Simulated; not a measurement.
# Co4Rh3As4, PBE: a self-consistent calculation at fixed positions

Program: an electronic-structure code (development build), plane waves with its own PAW datasets. The cell is a crystal's, with a point defect. It was generated, and needn't be a real material.

## Input

Lengths are in Å, energies in eV and positions fractional. Keys for the starting density, mixing and convergence are left out.

```yaml
crystal:
  lattice:
    - [6.214101, -0.217497, -0.03018]
    - [-0.137672, 3.896244, -0.011185]
    - [-0.035846, -0.020987, 7.040235]
  atoms:
    - { symbol: Co, position: [0.892426, 0.29082, 0.038882] }
    - { symbol: Co, position: [0.596685, 0.771843, 0.534981] }
    - { symbol: Co, position: [0.374081, 0.296214, 0.469453] }
    - { symbol: Co, position: [0.144476, 0.801372, 0.935715] }
    - { symbol: Rh, position: [0.982413, 0.236893, 0.64473] }
    - { symbol: Rh, position: [0.556416, 0.726602, 0.1833] }
    - { symbol: Rh, position: [0.433255, 0.252644, 0.844136] }
    - { symbol: As, position: [0.2678, 0.273003, 0.170582] }
    - { symbol: As, position: [0.282212, 0.74913, 0.58598] }
    - { symbol: As, position: [0.706399, 0.261441, 0.384928] }
    - { symbol: As, position: [0.721487, 0.776934, 0.905293] }
kpoints:
  mp_grid: { grid: [3, 5, 3], shift: [0.0, 0.0, 0.5] }
magnetization:
  spin_polarized: false
scf:
  occupations: { method: fermi_dirac }
  lower_state_search: "off"
hamiltonian:
  pseudopotentials: { kind: paw }
  xc: pbe
basis:
  ecutwfc: 420
```

## Result

- Free energy: -59136.2835 eV per cell, -5376.0258 eV per atom (its zero depends on the PAW datasets)
- Energy extrapolated to zero smearing: -59136.0680 eV per cell
- Valence electrons: 179
- k-points at the start of the run: 23
- Spin: not polarised

Electrons near each atom are the smooth valence density's integral over a sphere (radii in Å: Co 1.39, Rh 1.40, As 1.40). The spheres may overlap, only waves up to 11 Å⁻¹ are summed, and the values aren't ionic charges.

| Atom | Electrons |
|---|---|
| Co 1 | 16.64 |
| Co 2 | 17.54 |
| Co 3 | 17.82 |
| Co 4 | 16.54 |
| Rh 5 | 16.02 |
| Rh 6 | 16.54 |
| Rh 7 | 16.22 |
| As 8 | 14.34 |
| As 9 | 14.96 |
| As 10 | 14.56 |
| As 11 | 14.44 |

Long-wave Fourier components of the smooth valence density, as its integral over the cell times exp(-iG·r), in electrons:

| h k l | d, Å | Re | Im |
|---|---|---|---|
| 0 0 1 | 7.040 | 0.17 | 7.39 |
| 1 0 0 | 6.202 | -25.1 | -4.38 |
| 1 0 -1 | 4.678 | 15.8 | -9.36 |
| 1 0 1 | 4.630 | 30.4 | 17.1 |
| 0 1 0 | 3.889 | -2.88 | -12.7 |
| 0 0 2 | 3.520 | 35.4 | -4.50 |
| 0 1 -1 | 3.413 | 14.4 | -2.00 |
| 1 -1 0 | 3.404 | 10.3 | 16.5 |
| 0 1 1 | 3.395 | -9.19 | 15.3 |
| 1 1 0 | 3.195 | -2.17 | -14.8 |
| 2 0 0 | 3.101 | -7.05 | 1.73 |
| 1 0 -2 | 3.075 | 13.5 | 14.5 |
| 1 -1 -1 | 3.065 | -5.45 | -7.35 |
| 1 -1 1 | 3.065 | 5.96 | -17.0 |

This state isn't known to be the ground state.
